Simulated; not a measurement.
# Pt2DySi2, PBE: a self-consistent calculation at fixed positions

Program: an electronic-structure code (development build), plane waves with its own PAW datasets. The cell is strained, with displaced atoms. It was generated, and needn't be a real material.

## Input

Lengths are in Å, energies in eV and positions fractional. Keys for the starting density, mixing and convergence are left out.

```yaml
crystal:
  lattice:
    - [0.000821, 4.047106, -0.026038]
    - [4.010457, 0.000821, -0.018277]
    - [2.027231, 2.054724, -4.773526]
  atoms:
    - { symbol: Pt, position: [0.779496, 0.242266, 0.48834] }
    - { symbol: Pt, position: [0.256198, 0.747241, 0.510911] }
    - { symbol: Dy, position: [0.976015, 0.006169, 0.016025] }
    - { symbol: Si, position: [0.34813, 0.323101, 0.270765] }
    - { symbol: Si, position: [0.604609, 0.648194, 0.732067] }
kpoints:
  mp_grid: { grid: [5, 5, 4], shift: [0.5, 0.5, 0.5] }
magnetization:
  spin_polarized: false
scf:
  occupations: { method: fermi_dirac }
  lower_state_search: "off"
hamiltonian:
  pseudopotentials: { kind: paw }
  xc: pbe
basis:
  ecutwfc: 420
```

## Result

- Free energy: -36922.0010 eV per cell, -7384.4002 eV per atom (its zero depends on the PAW datasets)
- Energy extrapolated to zero smearing: -36921.6069 eV per cell
- Valence electrons: 64
- k-points at the start of the run: 50
- Spin: not polarised

Electrons near each atom are the smooth valence density's integral over a sphere (radii in Å: Pt 1.40, Dy 1.40, Si 1.40). The spheres may overlap, only waves up to 11 Å⁻¹ are summed, and the values aren't ionic charges.

| Atom | Electrons |
|---|---|
| Pt 1 | 17.70 |
| Pt 2 | 17.71 |
| Dy 3 | 18.02 |
| Si 4 | 4.68 |
| Si 5 | 4.50 |

Long-wave Fourier components of the smooth valence density, as its integral over the cell times exp(-iG·r), in electrons:

| h k l | d, Å | Re | Im |
|---|---|---|---|
| 0 0 1 | 4.751 | -13.4 | -1.71 |
| 1 0 1 | 3.741 | 12.2 | 0.42 |
| 0 1 1 | 3.707 | 9.33 | -2.34 |
| 1 0 0 | 3.706 | 13.8 | 1.61 |
| 0 1 0 | 3.683 | 13.0 | -0.73 |
| 1 1 1 | 2.849 | -6.68 | 2.24 |
| 1 -1 0 | 2.848 | -6.64 | 5.45 |
| 1 0 2 | 2.510 | 10.7 | -0.28 |
| 0 1 2 | 2.497 | 14.2 | -2.43 |
| 1 0 -1 | 2.479 | 8.84 | 3.16 |
| 0 1 -1 | 2.475 | 12.7 | 0.80 |
| 1 1 2 | 2.460 | 28.1 | -2.32 |
| 1 -1 1 | 2.446 | 27.4 | -1.59 |
| 1 -1 -1 | 2.440 | 27.2 | 0.50 |

This state isn't known to be the ground state.
